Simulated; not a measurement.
# Cl2O5Sr3Co2, PBE: a self-consistent calculation at fixed positions

Program: an electronic-structure code (development build), plane waves with its own PAW datasets. The cell is strained, with displaced atoms. It was generated, and needn't be a real material.

## Input

Lengths are in Å, energies in eV and positions fractional. Keys for the starting density, mixing and convergence are left out.

```yaml
crystal:
  lattice:
    - [0.009306, 3.832381, 0.011274]
    - [3.829094, 0.009306, -0.003569]
    - [1.930148, 1.886266, -11.675118]
  atoms:
    - { symbol: Cl, position: [0.290629, 0.292115, 0.413061] }
    - { symbol: Cl, position: [0.70616, 0.70731, 0.589247] }
    - { symbol: O, position: [0.505012, 0.506799, 0.997046] }
    - { symbol: Sr, position: [0.002361, 0.004914, 0.000618] }
    - { symbol: Sr, position: [0.160878, 0.151853, 0.684647] }
    - { symbol: Sr, position: [0.840644, 0.843689, 0.317704] }
    - { symbol: Co, position: [0.424481, 0.420498, 0.154857] }
    - { symbol: Co, position: [0.584967, 0.586858, 0.843473] }
    - { symbol: O, position: [0.091916, 0.590354, 0.821184] }
    - { symbol: O, position: [0.588281, 0.087457, 0.819497] }
    - { symbol: O, position: [0.908704, 0.417189, 0.178407] }
    - { symbol: O, position: [0.414529, 0.904442, 0.182075] }
kpoints:
  mp_grid: { grid: [5, 5, 2], shift: [0.5, 0.0, 0.5] }
magnetization:
  spin_polarized: false
scf:
  occupations: { method: fermi_dirac }
  lower_state_search: "off"
hamiltonian:
  pseudopotentials: { kind: paw }
  xc: pbe
total_charge: 2
basis:
  ecutwfc: 420
```

## Result

- Free energy: -25909.9978 eV per cell, -2159.1665 eV per atom (its zero depends on the PAW datasets)
- Energy extrapolated to zero smearing: -25909.7642 eV per cell
- Valence electrons: 106
- k-points at the start of the run: 25
- Spin: not polarised

Electrons near each atom are the smooth valence density's integral over a sphere (radii in Å: Cl 1.28, O 0.95, Sr 1.40, Co 1.39). The spheres may overlap, only waves up to 11 Å⁻¹ are summed, and the values aren't ionic charges.

| Atom | Electrons |
|---|---|
| Cl 1 | 6.15 |
| Cl 2 | 6.15 |
| O 3 | 5.64 |
| Sr 4 | 7.98 |
| Sr 5 | 8.10 |
| Sr 6 | 8.09 |
| Co 7 | 17.26 |
| Co 8 | 17.40 |
| O 9 | 5.58 |
| O 10 | 5.59 |
| O 11 | 5.58 |
| O 12 | 5.58 |

Long-wave Fourier components of the smooth valence density, as its integral over the cell times exp(-iG·r), in electrons:

| h k l | d, Å | Re | Im |
|---|---|---|---|
| 0 0 1 | 11.679 | 24.7 | 0.29 |
| 0 0 2 | 5.839 | -17.6 | 0.15 |
| 0 0 3 | 3.893 | -23.1 | -0.38 |
| 1 0 0 | 3.785 | -19.1 | 0.78 |
| 0 1 1 | 3.780 | -19.9 | 0.78 |
| 1 0 1 | 3.778 | -19.1 | 0.58 |
| 0 1 0 | 3.777 | -18.5 | 1.08 |
| 1 0 -1 | 3.446 | -6.51 | 0.34 |
| 0 1 2 | 3.439 | -7.59 | -0.25 |
| 0 1 -1 | 3.433 | -6.28 | -0.04 |
| 1 0 2 | 3.430 | -6.39 | 0.07 |
| 1 0 -2 | 2.971 | 14.8 | -0.60 |
| 0 1 3 | 2.964 | 14.1 | -0.53 |
| 0 1 -2 | 2.959 | 14.6 | -0.98 |

This state isn't known to be the ground state.
